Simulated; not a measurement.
# Bi2Mg2Ir, r2SCAN: a self-consistent calculation at fixed positions

Program: an electronic-structure code (development build), plane waves with its own PAW datasets. The cell is a known structure type with other elements put in, then strained and with its atoms displaced. It was generated, and needn't be a real material.

## Input

Lengths are in Å, energies in eV and positions fractional. Keys for the starting density, mixing and convergence are left out.

```yaml
crystal:
  lattice:
    - [2.317107, 4.078475, 0.100978]
    - [-2.326437, 4.083862, 0.09626]
    - [0.00798, 0.192605, 7.783308]
  atoms:
    - { symbol: Bi, position: [0.356793, 0.308173, 0.236033] }
    - { symbol: Bi, position: [0.691173, 0.705213, 0.738454] }
    - { symbol: Mg, position: [0.349096, 0.285968, 0.614246] }
    - { symbol: Mg, position: [0.582538, 0.693331, 0.369929] }
    - { symbol: Ir, position: [0.937412, 0.020239, 0.008858] }
kpoints:
  mp_grid: { grid: [5, 5, 3], shift: [0.0, 0.5, 0.0] }
magnetization:
  spin_polarized: false
scf:
  occupations: { method: fermi_dirac }
  lower_state_search: "off"
hamiltonian:
  pseudopotentials: { kind: paw }
  xc: r2scan
basis:
  ecutwfc: 500
```

## Result

- Free energy: -40619.9235 eV per cell, -8123.9847 eV per atom (its zero depends on the PAW datasets)
- Energy extrapolated to zero smearing: -40619.8640 eV per cell
- Valence electrons: 67
- k-points at the start of the run: 38
- Spin: not polarised

Electrons near each atom are the smooth valence density's integral over a sphere (radii in Å: Bi 1.40, Mg 1.40, Ir 1.40). The spheres may overlap, only waves up to 11 Å⁻¹ are summed, and the values aren't ionic charges.

| Atom | Electrons |
|---|---|
| Bi 1 | 12.92 |
| Bi 2 | 12.95 |
| Mg 3 | 9.00 |
| Mg 4 | 8.92 |
| Ir 5 | 15.47 |

Long-wave Fourier components of the smooth valence density, as its integral over the cell times exp(-iG·r), in electrons:

| h k l | d, Å | Re | Im |
|---|---|---|---|
| 0 0 1 | 7.776 | 2.57 | -1.48 |
| 1 1 0 | 4.077 | -7.91 | 4.11 |
| 0 1 0 | 4.039 | 1.41 | -1.60 |
| 1 0 0 | 4.031 | -10.0 | 3.87 |
| 0 0 2 | 3.888 | -6.95 | -4.58 |
| 1 1 1 | 3.686 | 21.1 | -0.78 |
| 0 1 1 | 3.618 | 6.64 | -1.33 |
| 1 0 1 | 3.618 | 9.26 | 9.06 |
| 0 1 -1 | 3.552 | 22.0 | -3.05 |
| 1 0 -1 | 3.541 | 27.1 | 1.54 |
| 1 1 -1 | 3.541 | 11.2 | 10.7 |
| 1 1 2 | 2.885 | 30.9 | 5.79 |
| 1 0 2 | 2.836 | 7.11 | -0.28 |
| 0 1 2 | 2.833 | 0.49 | -3.91 |

This state isn't known to be the ground state.
